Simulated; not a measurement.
# H3MgK, Hartree-Fock: a self-consistent calculation at fixed positions

Program: an electronic-structure code (development build), plane waves with its own PAW datasets. The cell matches entry 1539294 of the Crystallography Open Database, at 0.998 times its volume per atom.

## Input

Lengths are in Å, energies in eV and positions fractional. Keys for the starting density, mixing and convergence are left out.

```yaml
crystal:
  lattice:
    - [4.021623, 0.0, 0.0]
    - [0.0, 4.021623, 0.0]
    - [0.0, 0.0, 4.021623]
  atoms:
    - { symbol: H, position: [0.0, 0.5, 0.5] }
    - { symbol: H, position: [0.5, 0.0, 0.5] }
    - { symbol: H, position: [0.5, 0.5, 0.0] }
    - { symbol: Mg, position: [0.5, 0.5, 0.5] }
    - { symbol: K, position: [0.0, 0.0, 0.0] }
kpoints:
  mp_grid: { grid: [3, 3, 3], shift: [0, 0, 0] }
magnetization:
  spin_polarized: false
scf:
  occupations: { method: fermi_dirac }
hamiltonian:
  pseudopotentials: { kind: paw }
  xc: hf
basis:
  ecutwfc: 420
```

## Result

The hybrid ran on the mesh above. Its free energy and density were then corrected to a 5×5×5 mesh, by adding the change that a PBE run showed between the two meshes.

- Free energy: -3483.4958 eV per cell, -696.6992 eV per atom (its zero depends on the PAW datasets)
- Valence electrons: 22
- k-points at the start of the run: 4
- Spin: not polarised

Electrons near each atom are the smooth valence density's integral over a sphere (radii in Å: H 0.66, Mg 1.40, K 1.40). The spheres may overlap, only waves up to 11 Å⁻¹ are summed, and the values aren't ionic charges.

| Atom | Electrons |
|---|---|
| H 1 | 0.69 |
| H 2 | 0.69 |
| H 3 | 0.69 |
| Mg 4 | 8.90 |
| K 5 | 7.83 |

Long-wave Fourier components of the smooth valence density, as its integral over the cell times exp(-iG·r), in electrons:

| h k l | d, Å | Re | Im |
|---|---|---|---|
| 0 0 1 | 4.022 | -2.60 | 0.00 |
| 0 1 0 | 4.022 | -2.60 | 0.00 |
| 1 0 0 | 4.022 | -2.60 | 0.00 |
| 0 1 1 | 2.844 | 10.9 | 0.00 |
| 0 1 -1 | 2.844 | 10.9 | 0.00 |
| 1 0 1 | 2.844 | 10.9 | 0.00 |
| 1 0 -1 | 2.844 | 10.9 | 0.00 |
| 1 1 0 | 2.844 | 10.9 | 0.00 |
| 1 -1 0 | 2.844 | 10.9 | 0.00 |
| 1 1 1 | 2.322 | -0.53 | 0.00 |
| 1 1 -1 | 2.322 | -0.53 | 0.00 |
| 1 -1 1 | 2.322 | -0.53 | 0.00 |
| 1 -1 -1 | 2.322 | -0.53 | 0.00 |
| 0 0 2 | 2.011 | 10.4 | 0.00 |

This state isn't known to be the ground state.
